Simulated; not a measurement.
# Si16C15B, PBE: a self-consistent calculation at fixed positions

Program: an electronic-structure code (development build), plane waves with its own PAW datasets. The cell is a slab in vacuum. It was generated, and needn't be a real material.

## Input

Lengths are in Å, energies in eV and positions fractional. Keys for the starting density, mixing and convergence are left out.

```yaml
crystal:
  lattice:
    - [12.54022246, 0.0, 0.0]
    - [-6.27011123, 10.86015122, 0.0]
    - [0.0, 0.0, 12.0]
  atoms:
    - { symbol: Si, position: [0.0, 0.0, 0.5] }
    - { symbol: Si, position: [0.0, 0.25, 0.5] }
    - { symbol: Si, position: [0.0, 0.5, 0.5] }
    - { symbol: Si, position: [0.0, 0.75, 0.5] }
    - { symbol: Si, position: [0.25, 0.0, 0.5] }
    - { symbol: Si, position: [0.25, 0.25, 0.5] }
    - { symbol: Si, position: [0.25, 0.5, 0.5] }
    - { symbol: Si, position: [0.25, 0.75, 0.5] }
    - { symbol: Si, position: [0.5, 0.0, 0.5] }
    - { symbol: Si, position: [0.5, 0.25, 0.5] }
    - { symbol: Si, position: [0.5, 0.5, 0.5] }
    - { symbol: Si, position: [0.5, 0.75, 0.5] }
    - { symbol: Si, position: [0.75, 0.0, 0.5] }
    - { symbol: Si, position: [0.75, 0.25, 0.5] }
    - { symbol: Si, position: [0.75, 0.5, 0.5] }
    - { symbol: Si, position: [0.75, 0.75, 0.5] }
    - { symbol: C, position: [0.083333333, 0.166666667, 0.5] }
    - { symbol: C, position: [0.083333333, 0.416666667, 0.5] }
    - { symbol: C, position: [0.083333333, 0.666666667, 0.5] }
    - { symbol: C, position: [0.083333333, 0.916666667, 0.5] }
    - { symbol: C, position: [0.333333333, 0.166666667, 0.5] }
    - { symbol: C, position: [0.333333333, 0.416666667, 0.5] }
    - { symbol: C, position: [0.333333333, 0.666666667, 0.5] }
    - { symbol: C, position: [0.333333333, 0.916666667, 0.5] }
    - { symbol: C, position: [0.583333333, 0.166666667, 0.5] }
    - { symbol: C, position: [0.583333333, 0.416666667, 0.5] }
    - { symbol: C, position: [0.583333333, 0.666666667, 0.5] }
    - { symbol: C, position: [0.583333333, 0.916666667, 0.5] }
    - { symbol: C, position: [0.833333333, 0.166666667, 0.5] }
    - { symbol: C, position: [0.833333333, 0.416666667, 0.5] }
    - { symbol: C, position: [0.833333333, 0.666666667, 0.5] }
    - { symbol: B, position: [0.833333333, 0.916666667, 0.5], spin: 1.0 }
kpoints:
  mp_grid: { grid: [2, 2, 1], shift: [0.0, 0.0, 0.0] }
magnetization:
  spin_polarized: true
scf:
  occupations: { method: fermi_dirac }
hamiltonian:
  pseudopotentials: { kind: paw }
  xc: pbe
basis:
  ecutwfc: 420
```

## Result

- Free energy: -14081.5224 eV per cell, -440.0476 eV per atom (its zero depends on the PAW datasets)
- Energy extrapolated to zero smearing: -14081.4496 eV per cell
- Valence electrons: 127
- k-points at the start of the run: 2
- Spin: collinear, with every site's spin moment under 0.01 μB

Electrons near each atom are the smooth valence density's integral over a sphere (radii in Å: Si 1.40, C 1.06, B 1.15). The spheres may overlap, only waves up to 11 Å⁻¹ are summed, and the values aren't ionic charges.

| Atom | Electrons |
|---|---|
| Si 1 | 4.27 |
| Si 2 | 4.27 |
| Si 3 | 4.27 |
| Si 4 | 4.27 |
| Si 5 | 4.28 |
| Si 6 | 4.28 |
| Si 7 | 4.27 |
| Si 8 | 4.27 |
| Si 9 | 4.28 |
| Si 10 | 4.28 |
| Si 11 | 4.28 |
| Si 12 | 4.27 |
| Si 13 | 4.27 |
| Si 14 | 4.28 |
| Si 15 | 4.28 |
| Si 16 | 4.27 |
| C 17 | 4.13 |
| C 18 | 4.13 |
| C 19 | 4.13 |
| C 20 | 4.13 |
| C 21 | 4.13 |
| C 22 | 4.13 |
| C 23 | 4.13 |
| C 24 | 4.13 |
| C 25 | 4.13 |
| C 26 | 4.13 |
| C 27 | 4.13 |
| C 28 | 4.13 |
| C 29 | 4.13 |
| C 30 | 4.13 |
| C 31 | 4.13 |
| B 32 | 3.47 |

Long-wave Fourier components of the smooth valence density, as its integral over the cell times exp(-iG·r), in electrons:

| h k l | d, Å | Re | Im |
|---|---|---|---|
| 0 0 1 | 12.000 | -120 | 0.00 |
| 0 1 0 | 10.860 | -0.80 | -0.46 |
| 1 0 0 | 10.860 | -0.46 | -0.80 |
| 1 -1 0 | 10.860 | -0.80 | -0.46 |
| 0 1 1 | 8.052 | 0.80 | 0.47 |
| 0 1 -1 | 8.052 | 0.80 | 0.47 |
| 1 0 1 | 8.052 | 0.47 | 0.80 |
| 1 0 -1 | 8.052 | 0.47 | 0.80 |
| 1 -1 1 | 8.052 | 0.80 | 0.47 |
| 1 -1 -1 | 8.052 | 0.80 | 0.47 |
| 1 1 0 | 6.270 | 0.00 | -0.98 |
| 1 -2 0 | 6.270 | -0.98 | 0.00 |
| 2 -1 0 | 6.270 | 0.00 | -0.98 |
| 0 0 2 | 6.000 | 101 | 0.00 |

This state isn't known to be the ground state.
